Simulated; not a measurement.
# CuZn11Se12, PBE +U: a self-consistent calculation at fixed positions

Program: an electronic-structure code (development build), plane waves with its own PAW datasets. The cell is a crystal's, with a point defect. It was generated, and needn't be a real material.

## Input

Lengths are in Å, energies in eV and positions fractional. Keys for the starting density, mixing and convergence are left out.

```yaml
crystal:
  lattice:
    - [0.0, 5.63450368, 5.63450368]
    - [5.63450368, 0.0, 5.63450368]
    - [8.45175551, 8.45175551, 0.0]
  atoms:
    - { symbol: Cu, position: [0.0, 0.0, 0.0], spin: 1.0 }
    - { symbol: Zn, position: [0.0, 0.0, 0.333333333] }
    - { symbol: Zn, position: [0.0, 0.0, 0.666666667] }
    - { symbol: Zn, position: [0.0, 0.5, 0.0] }
    - { symbol: Zn, position: [0.0, 0.5, 0.333333333] }
    - { symbol: Zn, position: [0.0, 0.5, 0.666666667] }
    - { symbol: Zn, position: [0.5, 0.0, 0.0] }
    - { symbol: Zn, position: [0.5, 0.0, 0.333333333] }
    - { symbol: Zn, position: [0.5, 0.0, 0.666666667] }
    - { symbol: Zn, position: [0.5, 0.5, 0.0] }
    - { symbol: Zn, position: [0.5, 0.5, 0.333333333] }
    - { symbol: Zn, position: [0.5, 0.5, 0.666666667] }
    - { symbol: Se, position: [0.125, 0.125, 0.083333333] }
    - { symbol: Se, position: [0.125, 0.125, 0.416666667] }
    - { symbol: Se, position: [0.125, 0.125, 0.75] }
    - { symbol: Se, position: [0.125, 0.625, 0.083333333] }
    - { symbol: Se, position: [0.125, 0.625, 0.416666667] }
    - { symbol: Se, position: [0.125, 0.625, 0.75] }
    - { symbol: Se, position: [0.625, 0.125, 0.083333333] }
    - { symbol: Se, position: [0.625, 0.125, 0.416666667] }
    - { symbol: Se, position: [0.625, 0.125, 0.75] }
    - { symbol: Se, position: [0.625, 0.625, 0.083333333] }
    - { symbol: Se, position: [0.625, 0.625, 0.416666667] }
    - { symbol: Se, position: [0.625, 0.625, 0.75] }
kpoints:
  mp_grid: { grid: [3, 3, 2], shift: [0.0, 0.0, 0.5] }
magnetization:
  spin_polarized: true
scf:
  occupations: { method: fermi_dirac, width: 0.0128 }
hamiltonian:
  pseudopotentials: { kind: paw }
  xc: pbe
  hubbard:
    projectors: all-electron-ortho-atomic
    sites: [{ species: Cu, l: d, u_eff: 6.47 }]
basis:
  ecutwfc: 420
```

## Result

- Free energy: -108778.1947 eV per cell, -4532.4248 eV per atom (its zero depends on the PAW datasets)
- Energy extrapolated to zero smearing: -108778.1928 eV per cell
- Valence electrons: 343
- k-points at the start of the run: 6
- Spin: collinear, with every site's spin moment under 0.01 μB

Electrons near each atom are the smooth valence density's integral over a sphere (radii in Å: Cu 1.40, Zn 1.40, Se 1.40). The spheres may overlap, only waves up to 11 Å⁻¹ are summed, and the values aren't ionic charges.

| Atom | Electrons |
|---|---|
| Cu 1 | 18.55 |
| Zn 2 | 11.33 |
| Zn 3 | 11.33 |
| Zn 4 | 11.33 |
| Zn 5 | 11.33 |
| Zn 6 | 11.33 |
| Zn 7 | 11.33 |
| Zn 8 | 11.33 |
| Zn 9 | 11.33 |
| Zn 10 | 11.32 |
| Zn 11 | 11.33 |
| Zn 12 | 11.33 |
| Se 13 | 15.10 |
| Se 14 | 15.15 |
| Se 15 | 15.13 |
| Se 16 | 15.10 |
| Se 17 | 15.15 |
| Se 18 | 15.15 |
| Se 19 | 15.10 |
| Se 20 | 15.15 |
| Se 21 | 15.15 |
| Se 22 | 15.14 |
| Se 23 | 15.15 |
| Se 24 | 15.14 |

Eigenvalues of the Hubbard occupation matrices (spin up; spin down):

- Cu 1 3d: 0.98 0.98 0.99 0.99 0.99; 0.98 0.98 0.99 0.99 0.99

Long-wave Fourier components of the smooth valence density, as its integral over the cell times exp(-iG·r), in electrons:

| h k l | d, Å | Re | Im |
|---|---|---|---|
| 0 0 1 | 9.759 | 7.01 | 0.00 |
| 1 1 1 | 6.901 | 6.98 | 0.02 |
| 0 1 0 | 6.506 | 6.98 | -0.05 |
| 1 0 0 | 6.506 | 6.98 | -0.05 |
| 0 1 1 | 6.506 | 6.94 | 0.01 |
| 1 0 1 | 6.506 | 6.94 | 0.01 |
| 1 1 0 | 5.635 | 6.87 | -0.02 |
| 1 1 2 | 5.635 | 6.90 | 0.04 |
| 0 0 2 | 4.880 | 6.79 | -0.02 |
| 1 0 -1 | 4.734 | 6.79 | -0.01 |
| 0 1 -1 | 4.734 | 6.79 | -0.01 |
| 0 1 2 | 4.734 | 6.75 | 0.01 |
| 1 0 2 | 4.734 | 6.75 | 0.01 |
| 1 -1 0 | 3.984 | 6.67 | 0.00 |

This state isn't known to be the ground state.
